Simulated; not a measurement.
# Tl4O8C4, PBE: a self-consistent calculation at fixed positions

Program: an electronic-structure code (development build), plane waves with its own PAW datasets. The cell is strained, with displaced atoms. It was generated, and needn't be a real material.

## Input

Lengths are in Å, energies in eV and positions fractional. Keys for the starting density, mixing and convergence are left out.

```yaml
crystal:
  lattice:
    - [6.56463, 0.057905, 0.059039]
    - [0.051132, 5.740993, 0.036067]
    - [-1.000738, 0.031264, 6.785452]
  atoms:
    - { symbol: Tl, position: [0.187625, 0.062845, 0.333001] }
    - { symbol: Tl, position: [0.815126, 0.565256, 0.180494] }
    - { symbol: Tl, position: [0.813229, 0.938625, 0.689808] }
    - { symbol: Tl, position: [0.167841, 0.440005, 0.823434] }
    - { symbol: O, position: [0.234338, 0.935256, 0.945727] }
    - { symbol: O, position: [0.76725, 0.426183, 0.556218] }
    - { symbol: O, position: [0.768701, 0.051147, 0.068238] }
    - { symbol: O, position: [0.240777, 0.561271, 0.441868] }
    - { symbol: O, position: [0.507948, 0.71392, 0.86442] }
    - { symbol: O, position: [0.498159, 0.240918, 0.64145] }
    - { symbol: O, position: [0.473382, 0.246508, 0.129832] }
    - { symbol: O, position: [0.509081, 0.76703, 0.366962] }
    - { symbol: C, position: [0.427722, 0.902547, 0.948303] }
    - { symbol: C, position: [0.564122, 0.422053, 0.55868] }
    - { symbol: C, position: [0.56438, 0.097874, 0.05034] }
    - { symbol: C, position: [0.444898, 0.596835, 0.449176] }
kpoints:
  mp_grid: { grid: [3, 3, 3], shift: [0.0, 0.5, 0.0] }
magnetization:
  spin_polarized: false
scf:
  occupations: { method: fermi_dirac }
  lower_state_search: "off"
hamiltonian:
  pseudopotentials: { kind: paw }
  xc: pbe
basis:
  ecutwfc: 420
```

## Result

- Free energy: -51315.6822 eV per cell, -3207.2301 eV per atom (its zero depends on the PAW datasets)
- Energy extrapolated to zero smearing: -51315.6821 eV per cell
- Valence electrons: 116
- k-points at the start of the run: 14
- Spin: not polarised

Electrons near each atom are the smooth valence density's integral over a sphere (radii in Å: Tl 1.40, O 0.95, C 1.06). The spheres may overlap, only waves up to 11 Å⁻¹ are summed, and the values aren't ionic charges.

| Atom | Electrons |
|---|---|
| Tl 1 | 11.13 |
| Tl 2 | 11.13 |
| Tl 3 | 11.14 |
| Tl 4 | 11.12 |
| O 5 | 5.88 |
| O 6 | 5.81 |
| O 7 | 5.79 |
| O 8 | 5.79 |
| O 9 | 5.77 |
| O 10 | 5.88 |
| O 11 | 6.01 |
| O 12 | 5.97 |
| C 13 | 5.13 |
| C 14 | 5.39 |
| C 15 | 5.46 |
| C 16 | 5.58 |

Long-wave Fourier components of the smooth valence density, as its integral over the cell times exp(-iG·r), in electrons:

| h k l | d, Å | Re | Im |
|---|---|---|---|
| 0 0 1 | 6.794 | 0.18 | 0.59 |
| 1 0 0 | 6.502 | -14.5 | 0.12 |
| 0 1 0 | 5.740 | -0.18 | 0.44 |
| 1 0 -1 | 5.057 | 1.45 | -0.41 |
| 0 1 1 | 4.411 | 11.4 | -0.48 |
| 1 0 1 | 4.405 | -0.12 | 0.66 |
| 0 1 -1 | 4.359 | 10.6 | 1.74 |
| 1 1 0 | 4.345 | -4.25 | -0.80 |
| 1 -1 0 | 4.263 | 3.61 | 0.26 |
| 1 1 -1 | 3.806 | 6.62 | 0.01 |
| 1 -1 -1 | 3.783 | 8.17 | 0.28 |
| 1 1 1 | 3.530 | -27.2 | 3.08 |
| 1 -1 1 | 3.460 | -25.2 | -0.37 |
| 0 0 2 | 3.397 | 0.02 | 1.01 |

This state isn't known to be the ground state.
